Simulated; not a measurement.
# C2B3Li4, a composed functional: a self-consistent calculation at fixed positions

Program: an electronic-structure code (development build), plane waves with its own PAW datasets. The cell is a crystal's, with a point defect. It was generated, and needn't be a real material.

## Input

Lengths are in Å, energies in eV and positions fractional. Keys for the starting density, mixing and convergence are left out.

```yaml
crystal:
  lattice:
    - [4.096695, 0.05441, -0.001102]
    - [0.05441, 4.075864, -0.00826]
    - [-0.001892, -0.01418, 7.333475]
  atoms:
    - { symbol: C, position: [0.005938, 0.514757, 0.22108] }
    - { symbol: C, position: [0.496715, 0.000195, 0.779739] }
    - { symbol: B, position: [0.494862, 0.761352, 0.953085] }
    - { symbol: B, position: [0.749166, 0.500086, 0.051939] }
    - { symbol: B, position: [0.492637, 0.24603, 0.940098] }
    - { symbol: Li, position: [0.009357, 0.99245, 0.499967] }
    - { symbol: Li, position: [0.494283, 0.507466, 0.501735] }
    - { symbol: Li, position: [0.507424, 0.998436, 0.212734] }
    - { symbol: Li, position: [0.007228, 0.488144, 0.795507] }
kpoints:
  mp_grid: { grid: [3, 3, 2], shift: [0, 0, 0] }
magnetization:
  spin_polarized: false
scf:
  occupations: { method: fermi_dirac }
hamiltonian:
  pseudopotentials: { kind: paw }
  xc: { preset: r2scan0, exx: 0.366 }
basis:
  ecutwfc: 500
```

## Result

The hybrid ran on the mesh above. Its free energy and density were then corrected to a 5×5×3 mesh, by adding the change that an r2SCAN run showed between the two meshes.

- Free energy: -1785.4693 eV per cell, -198.3855 eV per atom (its zero depends on the PAW datasets)
- Valence electrons: 29
- k-points at the start of the run: 10
- Spin: not polarised

Electrons near each atom are the smooth valence density's integral over a sphere (radii in Å: C 1.06, B 1.15, Li 1.40). The spheres may overlap, only waves up to 11 Å⁻¹ are summed, and the values aren't ionic charges.

| Atom | Electrons |
|---|---|
| C 1 | 3.36 |
| C 2 | 3.82 |
| B 3 | 3.12 |
| B 4 | 3.29 |
| B 5 | 3.16 |
| Li 6 | 2.43 |
| Li 7 | 2.38 |
| Li 8 | 2.81 |
| Li 9 | 2.69 |

Long-wave Fourier components of the smooth valence density, as its integral over the cell times exp(-iG·r), in electrons:

| h k l | d, Å | Re | Im |
|---|---|---|---|
| 0 0 1 | 7.333 | 5.03 | 0.79 |
| 1 0 0 | 4.096 | -3.93 | 1.52 |
| 0 1 0 | 4.075 | -1.60 | 0.34 |
| 0 0 2 | 3.667 | -0.76 | 1.23 |
| 1 0 -1 | 3.576 | -3.85 | 4.50 |
| 1 0 1 | 3.575 | -2.42 | -1.02 |
| 0 1 -1 | 3.568 | -2.11 | -2.37 |
| 0 1 1 | 3.556 | -0.98 | 2.10 |
| 1 1 0 | 2.928 | -4.65 | -1.06 |
| 1 -1 0 | 2.851 | -4.40 | -1.10 |
| 1 0 -2 | 2.732 | -2.32 | 1.77 |
| 1 0 2 | 2.731 | -0.75 | 0.21 |
| 0 1 -2 | 2.731 | -1.30 | -0.07 |
| 1 1 -1 | 2.722 | -5.19 | -0.92 |

This state isn't known to be the ground state.
